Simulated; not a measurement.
# EuAs, PBE +U: a self-consistent calculation at fixed positions

Program: an electronic-structure code (development build), plane waves with its own PAW datasets. The cell is a known structure type with other elements put in, at an estimated volume. It was generated, and needn't be a real material.

## Input

Lengths are in Å, energies in eV and positions fractional. Keys for the starting density, mixing and convergence are left out.

```yaml
crystal:
  lattice:
    - [0.0, 2.95766165, 2.95766165]
    - [2.95766165, 0.0, 2.95766165]
    - [2.95766165, 2.95766165, 0.0]
  atoms:
    - { symbol: Eu, position: [0.0, 0.0, 0.0], spin: 7.0 }
    - { symbol: As, position: [0.5, 0.5, 0.5] }
kpoints:
  mp_grid: { grid: [5, 5, 5], shift: [0.0, 0.0, 0.0] }
magnetization:
  spin_polarized: true
scf:
  occupations: { method: fermi_dirac }
hamiltonian:
  pseudopotentials: { kind: paw }
  xc: pbe
  hubbard:
    sites: [{ species: Eu, l: f, u_eff: 3.47 }]
    projectors: all-electron-ortho-atomic
basis:
  ecutwfc: 420
```

## Result

- Free energy: -13624.3002 eV per cell, -6812.1501 eV per atom (its zero depends on the PAW datasets)
- Energy extrapolated to zero smearing: -13624.2658 eV per cell
- Valence electrons: 32
- k-points at the start of the run: 10
- Spin: collinear
- Total spin moment of the cell: about 6.6 μB

Electrons near each atom are the smooth valence density's integral over a sphere (radii in Å: Eu 1.40, As 1.40). The spheres may overlap, only waves up to 11 Å⁻¹ are summed, and the values aren't ionic charges. The spin moments are the program's own, from other spheres that don't overlap.

| Atom | Electrons | Spin moment, μB |
|---|---|---|
| Eu 1 | 14.85 | 6.61 |
| As 2 | 14.15 | -0.13 |

Eigenvalues of the Hubbard occupation matrices (spin up; spin down):

- Eu 1 4f: 0.93 0.93 0.93 0.98 0.98 0.98 0.99; 0.00 0.00 0.00 0.00 0.00 0.00 0.00

Long-wave Fourier components of the smooth valence density, as the integral over the cell of the density times exp(-iG·r), in electrons:

| h k l | d, Å | Re | Im |
|---|---|---|---|
| 1 1 1 | 3.415 | -0.16 | 0.00 |
| 0 0 1 | 3.415 | -0.16 | 0.00 |
| 0 1 0 | 3.415 | -0.16 | 0.00 |
| 1 0 0 | 3.415 | -0.16 | 0.00 |
| 0 1 1 | 2.958 | 19.6 | 0.00 |
| 1 0 1 | 2.958 | 19.6 | 0.00 |
| 1 1 0 | 2.958 | 19.6 | 0.00 |
| 1 1 2 | 2.091 | 13.9 | 0.00 |
| 1 2 1 | 2.091 | 13.9 | 0.00 |
| 1 -1 0 | 2.091 | 13.9 | 0.00 |
| 2 1 1 | 2.091 | 13.9 | 0.00 |
| 0 1 -1 | 2.091 | 13.9 | 0.00 |
| 1 0 -1 | 2.091 | 13.9 | 0.00 |
| 0 2 1 | 1.784 | -1.37 | 0.00 |

This state isn't known to be the ground state.
